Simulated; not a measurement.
# Bi2Re2As2, r2SCAN: a self-consistent calculation at fixed positions

Program: an electronic-structure code (development build), plane waves with its own PAW datasets. The cell is a known structure type with other elements put in, then strained and with its atoms displaced. It was generated, and needn't be a real material.

## Input

Lengths are in Å, energies in eV and positions fractional. Keys for the starting density, mixing and convergence are left out.

```yaml
crystal:
  lattice:
    - [4.181686, 0.025977, -0.009071]
    - [0.025977, 4.182602, -0.032603]
    - [-0.0158, -0.056788, 7.204871]
  atoms:
    - { symbol: Bi, position: [0.992071, 0.505731, 0.357477] }
    - { symbol: Bi, position: [0.512273, 0.995327, 0.661777] }
    - { symbol: Re, position: [0.009916, 0.980715, 0.989231] }
    - { symbol: Re, position: [0.506529, 0.511481, 0.017245] }
    - { symbol: As, position: [0.992848, 0.489296, 0.729251] }
    - { symbol: As, position: [0.496724, 0.986237, 0.265208] }
kpoints:
  mp_grid: { grid: [4, 4, 3], shift: [0.0, 0.5, 0.0] }
magnetization:
  spin_polarized: false
scf:
  occupations: { method: fermi_dirac }
  lower_state_search: "off"
hamiltonian:
  pseudopotentials: { kind: paw }
  xc: r2scan
basis:
  ecutwfc: 500
```

## Result

- Free energy: -56307.0514 eV per cell, -9384.5086 eV per atom (its zero depends on the PAW datasets)
- Energy extrapolated to zero smearing: -56306.9473 eV per cell
- Valence electrons: 90
- k-points at the start of the run: 24
- Spin: not polarised

Electrons near each atom are the smooth valence density's integral over a sphere (radii in Å: Bi 1.40, Re 1.40, As 1.40). The spheres may overlap, only waves up to 11 Å⁻¹ are summed, and the values aren't ionic charges.

| Atom | Electrons |
|---|---|
| Bi 1 | 12.85 |
| Bi 2 | 12.84 |
| Re 3 | 13.38 |
| Re 4 | 13.39 |
| As 5 | 14.15 |
| As 6 | 14.14 |

Long-wave Fourier components of the smooth valence density, as its integral over the cell times exp(-iG·r), in electrons:

| h k l | d, Å | Re | Im |
|---|---|---|---|
| 0 0 1 | 7.204 | 8.45 | 0.31 |
| 0 1 0 | 4.182 | -0.06 | 3.04 |
| 1 0 0 | 4.181 | -0.01 | 1.38 |
| 0 1 -1 | 3.642 | -0.43 | 6.71 |
| 1 0 -1 | 3.623 | -0.41 | -9.59 |
| 1 0 1 | 3.610 | -2.18 | 7.73 |
| 0 0 2 | 3.602 | -8.78 | -0.78 |
| 0 1 1 | 3.592 | 3.02 | -3.61 |
| 1 1 0 | 2.975 | -19.3 | -2.38 |
| 1 -1 0 | 2.939 | -19.3 | -0.18 |
| 1 1 -1 | 2.764 | 25.6 | 0.45 |
| 0 1 -2 | 2.751 | -1.29 | 7.55 |
| 1 1 1 | 2.736 | 24.5 | -1.03 |
| 1 0 -2 | 2.735 | 1.42 | -12.3 |

This state isn't known to be the ground state.
